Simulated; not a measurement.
# YPd2Si2, HSE06: a self-consistent calculation at fixed positions

Program: an electronic-structure code (development build), plane waves with its own PAW datasets. The cell matches entry 1539347 of the Crystallography Open Database, at 0.972 times its volume per atom.

## Input

Lengths are in Å, energies in eV and positions fractional. Keys for the starting density, mixing and convergence are left out.

```yaml
crystal:
  lattice:
    - [0.0, 4.08675, 0.0]
    - [4.08675, 0.0, 0.0]
    - [2.043375, 2.043375, -4.875369]
  atoms:
    - { symbol: "Y", position: [0.0, 0.0, 0.0] }
    - { symbol: Pd, position: [0.75, 0.25, 0.5] }
    - { symbol: Pd, position: [0.25, 0.75, 0.5] }
    - { symbol: Si, position: [0.375, 0.375, 0.25] }
    - { symbol: Si, position: [0.625, 0.625, 0.75] }
kpoints:
  mp_grid: { grid: [3, 3, 2], shift: [0, 0, 0] }
magnetization:
  spin_polarized: false
scf:
  occupations: { method: fermi_dirac }
hamiltonian:
  pseudopotentials: { kind: paw }
  xc: hse06
basis:
  ecutwfc: 420
```

## Result

The hybrid ran on the mesh above. Its free energy and density were then corrected to a 5×5×4 mesh, by adding the change that a PBE run showed between the two meshes.

- Free energy: -19079.3448 eV per cell, -3815.8690 eV per atom (its zero depends on the PAW datasets)
- Valence electrons: 55
- k-points at the start of the run: 8
- Spin: not polarised

Electrons near each atom are the smooth valence density's integral over a sphere (radii in Å: Y 1.40, Pd 1.40, Si 1.40). The spheres may overlap, only waves up to 11 Å⁻¹ are summed, and the values aren't ionic charges.

| Atom | Electrons |
|---|---|
| Y 1 | 8.83 |
| Pd 2 | 17.79 |
| Pd 3 | 17.79 |
| Si 4 | 3.86 |
| Si 5 | 3.86 |

Long-wave Fourier components of the smooth valence density, as its integral over the cell times exp(-iG·r), in electrons:

| h k l | d, Å | Re | Im |
|---|---|---|---|
| 0 0 1 | 4.875 | -22.3 | 0.00 |
| 0 1 0 | 3.769 | 4.01 | 0.00 |
| 0 1 1 | 3.769 | 4.01 | 0.00 |
| 1 0 0 | 3.769 | 4.01 | 0.00 |
| 1 0 1 | 3.769 | 4.01 | 0.00 |
| 1 1 1 | 2.890 | -15.8 | 0.00 |
| 1 -1 0 | 2.890 | -15.8 | 0.00 |
| 0 1 2 | 2.544 | 4.99 | 0.00 |
| 0 1 -1 | 2.544 | 4.99 | 0.00 |
| 1 0 2 | 2.544 | 4.99 | 0.00 |
| 1 0 -1 | 2.544 | 4.99 | 0.00 |
| 1 1 0 | 2.486 | 23.6 | 0.00 |
| 1 1 2 | 2.486 | 23.6 | 0.00 |
| 1 -1 1 | 2.486 | 23.6 | 0.00 |

This state isn't known to be the ground state.
